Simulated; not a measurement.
# PbCsCl3, PBE: a self-consistent calculation at fixed positions

Program: an electronic-structure code (development build), plane waves with its own PAW datasets. The cell is a known structure type with other elements put in, at an estimated volume. It was generated, and needn't be a real material.

## Input

Lengths are in Å, energies in eV and positions fractional. Keys for the starting density, mixing and convergence are left out.

```yaml
crystal:
  lattice:
    - [5.420732, 0.0, 0.0]
    - [0.0, 5.420732, 0.0]
    - [0.0, 0.0, 5.420732]
  atoms:
    - { symbol: Pb, position: [0.5, 0.5, 0.5] }
    - { symbol: Cs, position: [0.0, 0.0, 0.0] }
    - { symbol: Cl, position: [0.0, 0.5, 0.5] }
    - { symbol: Cl, position: [0.5, 0.0, 0.5] }
    - { symbol: Cl, position: [0.5, 0.5, 0.0] }
kpoints:
  mp_grid: { grid: [4, 4, 4], shift: [0.0, 0.0, 0.0] }
magnetization:
  spin_polarized: false
scf:
  occupations: { method: gaussian, width: 0.0199 }
  lower_state_search: "off"
hamiltonian:
  pseudopotentials: { kind: paw }
  xc: pbe
basis:
  ecutwfc: 420
```

## Result

- Free energy: -20822.8791 eV per cell, -4164.5758 eV per atom (its zero depends on the PAW datasets)
- Energy extrapolated to zero smearing: -20822.8791 eV per cell
- Valence electrons: 44
- k-points at the start of the run: 10
- Spin: not polarised

Electrons near each atom are the smooth valence density's integral over a sphere (radii in Å: Pb 1.40, Cs 1.40, Cl 1.28). The spheres may overlap, only waves up to 11 Å⁻¹ are summed, and the values aren't ionic charges.

| Atom | Electrons |
|---|---|
| Pb 1 | 11.96 |
| Cs 2 | 6.68 |
| Cl 3 | 6.25 |
| Cl 4 | 6.25 |
| Cl 5 | 6.25 |

Long-wave Fourier components of the smooth valence density, as its integral over the cell times exp(-iG·r), in electrons:

| h k l | d, Å | Re | Im |
|---|---|---|---|
| 0 0 1 | 5.421 | -10.7 | 0.00 |
| 0 1 0 | 5.421 | -10.7 | 0.00 |
| 1 0 0 | 5.421 | -10.7 | 0.00 |
| 0 1 1 | 3.833 | 8.89 | 0.00 |
| 0 1 -1 | 3.833 | 8.89 | 0.00 |
| 1 0 1 | 3.833 | 8.89 | 0.00 |
| 1 0 -1 | 3.833 | 8.89 | 0.00 |
| 1 1 0 | 3.833 | 8.89 | 0.00 |
| 1 -1 0 | 3.833 | 8.89 | 0.00 |
| 1 1 1 | 3.130 | 6.73 | 0.00 |
| 1 1 -1 | 3.130 | 6.73 | 0.00 |
| 1 -1 1 | 3.130 | 6.73 | 0.00 |
| 1 -1 -1 | 3.130 | 6.73 | 0.00 |
| 0 0 2 | 2.710 | 18.1 | 0.00 |

This state isn't known to be the ground state.
